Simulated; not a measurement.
# Cl6MoCa, PBE +U with spin-orbit coupling: a self-consistent calculation at fixed positions

Program: an electronic-structure code (development build), plane waves with its own PAW datasets. The cell is a known structure type with other elements put in, at an estimated volume. It was generated, and needn't be a real material.

## Input

Lengths are in Å, energies in eV and positions fractional. Keys for the starting density, mixing and convergence are left out.

```yaml
crystal:
  lattice:
    - [0.0, 5.227568, 5.227568]
    - [5.227568, 0.0, 5.227568]
    - [5.227568, 5.227568, 0.0]
  atoms:
    - { symbol: Cl, position: [0.788, 0.212, 0.212] }
    - { symbol: Cl, position: [0.212, 0.788, 0.212] }
    - { symbol: Cl, position: [0.212, 0.788, 0.788] }
    - { symbol: Cl, position: [0.788, 0.212, 0.788] }
    - { symbol: Cl, position: [0.212, 0.212, 0.788] }
    - { symbol: Cl, position: [0.788, 0.788, 0.212] }
    - { symbol: Mo, position: [0.0, 0.0, 0.0], spin: 2, spin_axis: [0.0, 0.70711, 0.70711] }
    - { symbol: Ca, position: [0.5, 0.5, 0.5] }
kpoints:
  mp_grid: { grid: [3, 3, 3], shift: [0.0, 0.0, 0.0] }
magnetization:
  noncollinear: true
  spin_orbit: true
scf:
  occupations: { method: fermi_dirac }
hamiltonian:
  pseudopotentials: { kind: paw_fr }
  xc: pbe
  hubbard:
    projectors: all-electron-ortho-atomic
    sites: [{ species: Mo, l: d, u_eff: 1.83 }]
basis:
  ecutwfc: 420
```

## Result

- Free energy: -13258.1010 eV per cell, -1657.2626 eV per atom (its zero depends on the PAW datasets)
- Energy extrapolated to zero smearing: -13258.0701 eV per cell
- Valence electrons: 66
- k-points at the start of the run: 8
- Spin: spinor wavefunctions
- Total spin moment of the cell: about (0.0, 1.4, 1.4) μB

Electrons near each atom are the smooth valence density's integral over a sphere (radii in Å: Cl 1.28, Mo 1.40, Ca 1.40). The spheres may overlap, only waves up to 11 Å⁻¹ are summed, and the values aren't ionic charges. The spin moments are the program's own, under a smooth weight round each atom that overlaps its neighbours', so an atom can show some of a neighbour's spin and they needn't add up to the total.

| Atom | Electrons | Spin moment (x, y, z), μB |
|---|---|---|
| Cl 1 | 6.35 | 0.00, 0.05, 0.05 |
| Cl 2 | 6.35 | 0.00, 0.05, 0.05 |
| Cl 3 | 6.35 | 0.00, 0.05, 0.05 |
| Cl 4 | 6.35 | 0.00, 0.05, 0.05 |
| Cl 5 | 6.35 | 0.00, 0.05, 0.05 |
| Cl 6 | 6.35 | 0.00, 0.05, 0.05 |
| Mo 7 | 13.34 | 0.00, 0.86, 0.86 |
| Ca 8 | 8.17 | 0.00, 0.01, 0.01 |

Eigenvalues of the Hubbard occupation matrices (spin and orbital together):

- Mo 7 4d: 0.25 0.26 0.27 0.41 0.41 0.43 0.44 0.44 0.93 0.93

Long-wave Fourier components of the smooth valence density, as its integral over the cell times exp(-iG·r), in electrons:

| h k l | d, Å | Re | Im |
|---|---|---|---|
| 0 1 0 | 6.036 | 12.1 | 0.00 |
| 1 0 0 | 6.036 | 12.1 | 0.00 |
| 0 0 1 | 6.036 | 12.1 | 0.00 |
| 1 1 1 | 6.036 | 12.1 | 0.00 |
| 0 1 1 | 5.228 | 30.9 | 0.00 |
| 1 0 1 | 5.228 | 30.9 | 0.00 |
| 1 1 0 | 5.228 | 30.9 | 0.00 |
| 1 -1 0 | 3.696 | 8.44 | 0.00 |
| 1 2 1 | 3.696 | 8.44 | 0.00 |
| 2 1 1 | 3.696 | 8.40 | 0.00 |
| 0 1 -1 | 3.696 | 8.48 | 0.00 |
| 1 0 -1 | 3.696 | 8.44 | 0.00 |
| 1 1 2 | 3.696 | 8.44 | 0.00 |
| 0 2 1 | 3.152 | 0.81 | 0.00 |

This state isn't known to be the ground state.
